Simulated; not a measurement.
# C4N2H2F2, r2SCAN: a self-consistent calculation at fixed positions

Program: an electronic-structure code (development build), plane waves with its own PAW datasets. The system is an isolated atom, molecule or cluster in a periodic box.

## Input

Lengths are in Å, energies in eV and positions fractional. Keys for the starting density, mixing and convergence are left out.

```yaml
crystal:
  lattice:
    - [9.748994, 0.0, 0.0]
    - [0.0, 11.864825, 0.0]
    - [0.0, 0.0, 11.410026]
  atoms:
    - { symbol: C, position: [0.540437233, 0.609238144, 0.587237417] }
    - { symbol: "N", position: [0.465471753, 0.524466403, 0.648501385] }
    - { symbol: C, position: [0.440459567, 0.425685998, 0.616951767] }
    - { symbol: C, position: [0.501055721, 0.388676986, 0.498638029] }
    - { symbol: C, position: [0.561020685, 0.478570373, 0.438449008] }
    - { symbol: "N", position: [0.585669966, 0.576661703, 0.482005682] }
    - { symbol: H, position: [0.557495362, 0.686155419, 0.619388858] }
    - { symbol: F, position: [0.381958485, 0.358389772, 0.673645709] }
    - { symbol: H, position: [0.473142885, 0.313844581, 0.460986375] }
    - { symbol: F, position: [0.618041515, 0.454846785, 0.326354291] }
kpoints:
  mp_grid: { grid: [1, 1, 1], shift: [0.0, 0.0, 0.0] }
magnetization:
  spin_polarized: false
scf:
  occupations: { method: fermi_dirac, width: 0.0518 }
  lower_state_search: "off"
hamiltonian:
  pseudopotentials: { kind: paw }
  xc: r2scan
basis:
  ecutwfc: 500
```

## Result

- Free energy: -3423.4723 eV per cell, -342.3472 eV per atom (its zero depends on the PAW datasets)
- Energy extrapolated to zero smearing: -3423.4723 eV per cell
- Valence electrons: 42
- k-points at the start of the run: 1
- Spin: not polarised

Electrons near each atom are the smooth valence density's integral over a sphere (radii in Å: C 1.06, N 1.02, H 0.66, F 0.96). The spheres may overlap, only waves up to 11 Å⁻¹ are summed, and the values aren't ionic charges.

| Atom | Electrons |
|---|---|
| C 1 | 4.82 |
| N 2 | 5.57 |
| C 3 | 6.09 |
| C 4 | 4.58 |
| C 5 | 5.04 |
| N 6 | 5.60 |
| H 7 | 0.99 |
| F 8 | 7.07 |
| H 9 | 0.95 |
| F 10 | 6.78 |

Long-wave Fourier components of the smooth valence density, as its integral over the cell times exp(-iG·r), in electrons:

| h k l | d, Å | Re | Im |
|---|---|---|---|
| 0 1 0 | 11.865 | -34.1 | -6.47 |
| 0 0 1 | 11.410 | -29.1 | 6.71 |
| 1 0 0 | 9.749 | -35.1 | 2.71 |
| 0 1 1 | 8.224 | 25.1 | -0.80 |
| 0 1 -1 | 8.224 | 22.0 | 6.59 |
| 1 1 0 | 7.532 | 23.9 | 1.10 |
| 1 -1 0 | 7.532 | 33.0 | -8.38 |
| 1 0 1 | 7.412 | 34.7 | -9.31 |
| 1 0 -1 | 7.412 | 14.9 | 3.25 |
| 1 1 1 | 6.286 | -26.0 | 0.08 |
| 1 1 -1 | 6.286 | -8.09 | 1.76 |
| 1 -1 1 | 6.286 | -30.5 | 14.1 |
| 1 -1 -1 | 6.286 | -15.7 | -3.19 |
| 0 2 0 | 5.932 | 16.5 | 8.35 |

This state isn't known to be the ground state.
